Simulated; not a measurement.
# Dy2Sb4Cu2, PBE +U: a self-consistent calculation at fixed positions

Program: an electronic-structure code (development build), plane waves with its own PAW datasets. The cell is a known structure type with other elements put in, at an estimated volume. It was generated, and needn't be a real material.

## Input

Lengths are in Å, energies in eV and positions fractional. Keys for the starting density, mixing and convergence are left out.

```yaml
crystal:
  lattice:
    - [4.26324099, 0.0, 0.0]
    - [0.0, 4.26324099, 0.0]
    - [0.0, 0.0, 10.00567134]
  atoms:
    - { symbol: Dy, position: [0.25, 0.25, 0.2518], spin: 5.0 }
    - { symbol: Dy, position: [0.75, 0.75, 0.7482], spin: 5.0 }
    - { symbol: Sb, position: [0.25, 0.25, 0.6561] }
    - { symbol: Sb, position: [0.75, 0.75, 0.3439] }
    - { symbol: Sb, position: [0.75, 0.25, 0.5] }
    - { symbol: Sb, position: [0.25, 0.75, 0.5] }
    - { symbol: Cu, position: [0.75, 0.25, 0.0], spin: 1.0 }
    - { symbol: Cu, position: [0.25, 0.75, 0.0], spin: 1.0 }
kpoints:
  mp_grid: { grid: [4, 4, 2], shift: [0.5, 0.5, 0.0] }
magnetization:
  spin_polarized: true
scf:
  occupations: { method: fermi_dirac }
hamiltonian:
  pseudopotentials: { kind: paw }
  xc: pbe
  hubbard:
    projectors: all-electron-ortho-atomic
    sites:
      - { species: Cu, l: d, u_eff: 3.95 }
      - { species: Dy, l: f, u_eff: 5.5 }
basis:
  ecutwfc: 420
```

## Result

- Free energy: -60389.5420 eV per cell, -7548.6927 eV per atom (its zero depends on the PAW datasets)
- Energy extrapolated to zero smearing: -60389.4467 eV per cell
- Valence electrons: 138
- k-points at the start of the run: 16 (the crystal's symmetry wasn't imposed)
- Spin: collinear
- Total spin moment of the cell: about 10.6 μB

Electrons near each atom are the smooth valence density's integral over a sphere (radii in Å: Dy 1.40, Sb 1.40, Cu 1.40). The spheres may overlap, only waves up to 11 Å⁻¹ are summed, and the values aren't ionic charges. The spin moments are the program's own, from other spheres that don't overlap.

| Atom | Electrons | Spin moment, μB |
|---|---|---|
| Dy 1 | 17.75 | 5.10 |
| Dy 2 | 17.75 | 5.10 |
| Sb 3 | 13.55 | 0.02 |
| Sb 4 | 13.55 | 0.02 |
| Sb 5 | 13.68 | 0.00 |
| Sb 6 | 13.68 | 0.00 |
| Cu 7 | 18.13 | 0.00 |
| Cu 8 | 18.13 | 0.00 |

Long-wave Fourier components of the smooth valence density, as its integral over the cell times exp(-iG·r), in electrons:

| h k l | d, Å | Re | Im |
|---|---|---|---|
| 0 0 1 | 10.006 | -7.41 | 0.00 |
| 0 0 2 | 5.003 | 16.5 | 0.00 |
| 0 1 1 | 3.922 | -11.5 | 0.00 |
| 0 1 -1 | 3.922 | 11.5 | 0.00 |
| 1 0 1 | 3.922 | -11.5 | 0.00 |
| 1 0 -1 | 3.922 | 11.5 | 0.00 |
| 0 0 3 | 3.335 | 31.3 | 0.00 |
| 0 1 2 | 3.245 | -16.7 | 0.00 |
| 0 1 -2 | 3.245 | 16.7 | 0.00 |
| 1 0 2 | 3.245 | -16.7 | 0.00 |
| 1 0 -2 | 3.245 | 16.7 | 0.00 |
| 1 1 0 | 3.015 | 4.27 | 0.00 |
| 1 -1 0 | 3.015 | -4.27 | 0.00 |
| 1 1 1 | 2.886 | 21.3 | 0.00 |

This state isn't known to be the ground state. An open f shell has many self-consistent states, and a run often ends in a higher one.
